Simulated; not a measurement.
# Pd4Si2Ca4, PBEsol: a self-consistent calculation at fixed positions

Program: an electronic-structure code (development build), plane waves with its own PAW datasets. The cell is a known structure type with other elements put in, then strained and with its atoms displaced. It was generated, and needn't be a real material.

## Input

Lengths are in Å, energies in eV and positions fractional. Keys for the starting density, mixing and convergence are left out.

```yaml
crystal:
  lattice:
    - [-5.096811, 0.003005, 2.70073]
    - [0.044375, -0.025047, 5.481352]
    - [-0.001573, 7.573137, 2.706176]
  atoms:
    - { symbol: Pd, position: [0.835622, 0.556685, 0.255899] }
    - { symbol: Pd, position: [0.170639, 0.645265, 0.737415] }
    - { symbol: Pd, position: [0.695082, 0.627174, 0.750079] }
    - { symbol: Pd, position: [0.318742, 0.07067, 0.245905] }
    - { symbol: Si, position: [0.991625, 0.3581, 0.998782] }
    - { symbol: Si, position: [0.511794, 0.599194, 0.4993] }
    - { symbol: Ca, position: [0.826662, 0.975518, 0.41184] }
    - { symbol: Ca, position: [0.15612, 0.212683, 0.600796] }
    - { symbol: Ca, position: [0.686359, 0.055534, 0.902028] }
    - { symbol: Ca, position: [0.34002, 0.63639, 0.094963] }
kpoints:
  mp_grid: { grid: [4, 4, 3], shift: [0.5, 0.0, 0.0] }
magnetization:
  spin_polarized: false
scf:
  occupations: { method: fermi_dirac }
  lower_state_search: "off"
hamiltonian:
  pseudopotentials: { kind: paw }
  xc: pbesol
basis:
  ecutwfc: 420
```

## Result

- Free energy: -36052.3064 eV per cell, -3605.2306 eV per atom (its zero depends on the PAW datasets)
- Energy extrapolated to zero smearing: -36052.2574 eV per cell
- Valence electrons: 120
- k-points at the start of the run: 24
- Spin: not polarised

Electrons near each atom are the smooth valence density's integral over a sphere (radii in Å: Pd 1.40, Si 1.40, Ca 1.40). The spheres may overlap, only waves up to 11 Å⁻¹ are summed, and the values aren't ionic charges.

| Atom | Electrons |
|---|---|
| Pd 1 | 17.38 |
| Pd 2 | 17.37 |
| Pd 3 | 17.42 |
| Pd 4 | 17.33 |
| Si 5 | 3.37 |
| Si 6 | 3.35 |
| Ca 7 | 8.49 |
| Ca 8 | 8.49 |
| Ca 9 | 8.46 |
| Ca 10 | 8.45 |

Long-wave Fourier components of the smooth valence density, as its integral over the cell times exp(-iG·r), in electrons:

| h k l | d, Å | Re | Im |
|---|---|---|---|
| 0 0 1 | 7.585 | -1.63 | 0.69 |
| 1 0 0 | 5.118 | 4.36 | 1.58 |
| 0 1 0 | 4.646 | -12.2 | 17.8 |
| 0 1 1 | 4.617 | -18.1 | -12.1 |
| 1 1 0 | 4.583 | -18.8 | -11.9 |
| 1 1 1 | 4.570 | -11.5 | 17.8 |
| 1 0 1 | 4.255 | -10.1 | 1.80 |
| 1 0 -1 | 4.231 | -6.13 | -1.89 |
| 0 0 2 | 3.793 | -40.9 | -2.10 |
| 0 1 -1 | 3.525 | 9.24 | 16.4 |
| 1 1 -1 | 3.490 | 18.1 | -8.93 |
| 0 1 2 | 3.487 | 19.5 | -5.82 |
| 1 1 2 | 3.473 | 9.97 | 16.5 |
| 1 0 2 | 3.056 | -23.8 | 0.58 |

This state isn't known to be the ground state.
